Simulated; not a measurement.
# F6Cr4Ge2, a composed functional: a self-consistent calculation at fixed positions

Program: an electronic-structure code (development build), plane waves with its own PAW datasets. The cell is a known structure type with other elements put in, at an estimated volume. It was generated, and needn't be a real material.

## Input

Lengths are in Å, energies in eV and positions fractional. Keys for the starting density, mixing and convergence are left out.

```yaml
crystal:
  lattice:
    - [5.880716, 0.0, 0.0]
    - [2.940358, -5.137341, 0.0]
    - [0.0, 0.0, -4.649649]
  atoms:
    - { symbol: F, position: [0.421, 0.726, 0.0] }
    - { symbol: F, position: [0.579, 0.274, 0.5] }
    - { symbol: F, position: [0.853, 0.726, 0.5] }
    - { symbol: F, position: [0.147, 0.274, 0.0] }
    - { symbol: Cr, position: [0.503, 0.66, 0.445] }
    - { symbol: Cr, position: [0.497, 0.34, 0.945] }
    - { symbol: Cr, position: [0.837, 0.66, 0.945] }
    - { symbol: Cr, position: [0.163, 0.34, 0.445] }
    - { symbol: Ge, position: [0.14, 0.0, 0.875] }
    - { symbol: Ge, position: [0.86, 0.0, 0.375] }
    - { symbol: F, position: [0.14, 0.0, 0.5] }
    - { symbol: F, position: [0.86, 0.0, 0.0] }
kpoints:
  mp_grid: { grid: [4, 4, 4], shift: [0.0, 0.5, 0.5] }
magnetization:
  spin_polarized: false
scf:
  occupations: { method: fermi_dirac }
  lower_state_search: "off"
hamiltonian:
  pseudopotentials: { kind: paw }
  xc: { exchange: r2scan, correlation: pbe }
total_charge: 1
basis:
  ecutwfc: 500
```

## Result

- Free energy: -26976.6922 eV per cell, -2248.0577 eV per atom (its zero depends on the PAW datasets)
- Energy extrapolated to zero smearing: -26976.4472 eV per cell
- Valence electrons: 125
- k-points at the start of the run: 12
- Spin: not polarised

Electrons near each atom are the smooth valence density's integral over a sphere (radii in Å: F 0.96, Cr 1.40, Ge 1.40). The spheres may overlap, only waves up to 11 Å⁻¹ are summed, and the values aren't ionic charges.

| Atom | Electrons |
|---|---|
| F 1 | 6.86 |
| F 2 | 6.86 |
| F 3 | 6.86 |
| F 4 | 6.86 |
| Cr 5 | 13.10 |
| Cr 6 | 13.10 |
| Cr 7 | 13.10 |
| Cr 8 | 13.10 |
| Ge 9 | 15.16 |
| Ge 10 | 15.16 |
| F 11 | 6.99 |
| F 12 | 6.99 |

Long-wave Fourier components of the smooth valence density, as its integral over the cell times exp(-iG·r), in electrons:

| h k l | d, Å | Re | Im |
|---|---|---|---|
| 0 1 0 | 5.137 | 6.78 | 0.00 |
| 1 0 0 | 5.104 | 8.18 | 0.00 |
| 1 1 0 | 5.104 | 8.18 | 0.00 |
| 1 0 1 | 3.437 | 5.48 | -0.98 |
| 1 0 -1 | 3.437 | -5.48 | -0.98 |
| 1 1 1 | 3.437 | 5.48 | -0.98 |
| 1 1 -1 | 3.437 | -5.48 | -0.98 |
| 1 2 0 | 2.960 | 40.9 | 0.00 |
| 1 -1 0 | 2.960 | 40.9 | 0.00 |
| 2 1 0 | 2.940 | -43.2 | 0.00 |
| 0 2 0 | 2.569 | -5.87 | 0.00 |
| 2 0 0 | 2.552 | 6.51 | 0.00 |
| 2 2 0 | 2.552 | 6.51 | 0.00 |
| 1 2 1 | 2.497 | 19.0 | -12.9 |

This state isn't known to be the ground state.
